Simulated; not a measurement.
# CaB6, r2SCAN: a self-consistent calculation at fixed positions

Program: an electronic-structure code (development build), plane waves with its own PAW datasets. The cell matches entry 1011310 of the Crystallography Open Database, at 0.996 times its volume per atom.

## Input

Lengths are in Å, energies in eV and positions fractional. Keys for the starting density, mixing and convergence are left out.

```yaml
crystal:
  lattice:
    - [4.139941, 0.0, 0.0]
    - [0.0, 4.139941, 0.0]
    - [0.0, 0.0, 4.139941]
  atoms:
    - { symbol: Ca, position: [0.5, 0.5, 0.5] }
    - { symbol: B, position: [0.0, 0.0, 0.293] }
    - { symbol: B, position: [0.0, 0.0, 0.707] }
    - { symbol: B, position: [0.293, 0.0, 0.0] }
    - { symbol: B, position: [0.707, 0.0, 0.0] }
    - { symbol: B, position: [0.0, 0.293, 0.0] }
    - { symbol: B, position: [0.0, 0.707, 0.0] }
kpoints:
  mp_grid: { grid: [4, 4, 4], shift: [0.5, 0.5, 0.5] }
magnetization:
  spin_polarized: false
scf:
  occupations: { method: fermi_dirac }
  lower_state_search: "off"
hamiltonian:
  pseudopotentials: { kind: paw }
  xc: r2scan
basis:
  ecutwfc: 500
```

## Result

- Free energy: -2764.3018 eV per cell, -394.9003 eV per atom (its zero depends on the PAW datasets)
- Energy extrapolated to zero smearing: -2764.3018 eV per cell
- Valence electrons: 28
- k-points at the start of the run: 4
- Spin: not polarised

Electrons near each atom are the smooth valence density's integral over a sphere (radii in Å: Ca 1.40, B 1.15). The spheres may overlap, only waves up to 11 Å⁻¹ are summed, and the values aren't ionic charges.

| Atom | Electrons |
|---|---|
| Ca 1 | 8.32 |
| B 2 | 3.67 |
| B 3 | 3.67 |
| B 4 | 3.67 |
| B 5 | 3.67 |
| B 6 | 3.67 |
| B 7 | 3.67 |

Long-wave Fourier components of the smooth valence density, as its integral over the cell times exp(-iG·r), in electrons:

| h k l | d, Å | Re | Im |
|---|---|---|---|
| 0 0 1 | 4.140 | 0.19 | 0.00 |
| 0 1 0 | 4.140 | 0.19 | 0.00 |
| 1 0 0 | 4.140 | 0.19 | 0.00 |
| 0 1 1 | 2.927 | 6.71 | 0.00 |
| 0 1 -1 | 2.927 | 6.71 | 0.00 |
| 1 0 1 | 2.927 | 6.71 | 0.00 |
| 1 0 -1 | 2.927 | 6.71 | 0.00 |
| 1 1 0 | 2.927 | 6.71 | 0.00 |
| 1 -1 0 | 2.927 | 6.71 | 0.00 |
| 1 1 1 | 2.390 | -6.06 | 0.00 |
| 1 1 -1 | 2.390 | -6.06 | 0.00 |
| 1 -1 1 | 2.390 | -6.06 | 0.00 |
| 1 -1 -1 | 2.390 | -6.06 | 0.00 |
| 0 0 2 | 2.070 | 5.11 | 0.00 |

This state isn't known to be the ground state.
